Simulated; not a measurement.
# H3CaAu, a composed functional: a self-consistent calculation at fixed positions

Program: an electronic-structure code (development build), plane waves with its own PAW datasets. The cell is a known structure type with other elements put in, at an estimated volume. It was generated, and needn't be a real material.

## Input

Lengths are in Å, energies in eV and positions fractional. Keys for the starting density, mixing and convergence are left out.

```yaml
crystal:
  lattice:
    - [3.67529, 0.0, 0.0]
    - [0.0, 3.67529, 0.0]
    - [0.0, 0.0, 3.67529]
  atoms:
    - { symbol: H, position: [0.5, 0.0, 0.0] }
    - { symbol: H, position: [0.0, 0.5, 0.0] }
    - { symbol: H, position: [0.0, 0.0, 0.5] }
    - { symbol: Ca, position: [0.5, 0.5, 0.5] }
    - { symbol: Au, position: [0.0, 0.0, 0.0] }
kpoints:
  mp_grid: { grid: [5, 5, 5], shift: [0.5, 0.5, 0.5] }
magnetization:
  spin_polarized: false
scf:
  occupations: { method: fermi_dirac }
  lower_state_search: "off"
hamiltonian:
  pseudopotentials: { kind: paw }
  xc:
    exchange: { pbe: { weight: 1.0, kappa: 0.546, mu: 0.2538 } }
    correlation: { pbe: { weight: 1.0, beta: 0.0304 } }
basis:
  ecutwfc: 420
```

## Result

- Free energy: -15095.8540 eV per cell, -3019.1708 eV per atom (its zero depends on the PAW datasets)
- Energy extrapolated to zero smearing: -15095.8205 eV per cell
- Valence electrons: 32
- k-points at the start of the run: 10
- Spin: not polarised

Electrons near each atom are the smooth valence density's integral over a sphere (radii in Å: H 0.66, Ca 1.40, Au 1.40). The spheres may overlap, only waves up to 11 Å⁻¹ are summed, and the values aren't ionic charges.

| Atom | Electrons |
|---|---|
| H 1 | 0.69 |
| H 2 | 0.69 |
| H 3 | 0.69 |
| Ca 4 | 8.54 |
| Au 5 | 18.31 |

Long-wave Fourier components of the smooth valence density, as its integral over the cell times exp(-iG·r), in electrons:

| h k l | d, Å | Re | Im |
|---|---|---|---|
| 0 0 1 | 3.675 | 7.86 | 0.00 |
| 0 1 0 | 3.675 | 7.86 | 0.00 |
| 1 0 0 | 3.675 | 7.86 | 0.00 |
| 0 1 1 | 2.599 | 14.5 | 0.00 |
| 0 1 -1 | 2.599 | 14.5 | 0.00 |
| 1 0 1 | 2.599 | 14.5 | 0.00 |
| 1 0 -1 | 2.599 | 14.5 | 0.00 |
| 1 1 0 | 2.599 | 14.5 | 0.00 |
| 1 -1 0 | 2.599 | 14.5 | 0.00 |
| 1 1 1 | 2.122 | 2.34 | 0.00 |
| 1 1 -1 | 2.122 | 2.34 | 0.00 |
| 1 -1 1 | 2.122 | 2.34 | 0.00 |
| 1 -1 -1 | 2.122 | 2.34 | 0.00 |
| 0 0 2 | 1.838 | 10.2 | 0.00 |

This state isn't known to be the ground state.
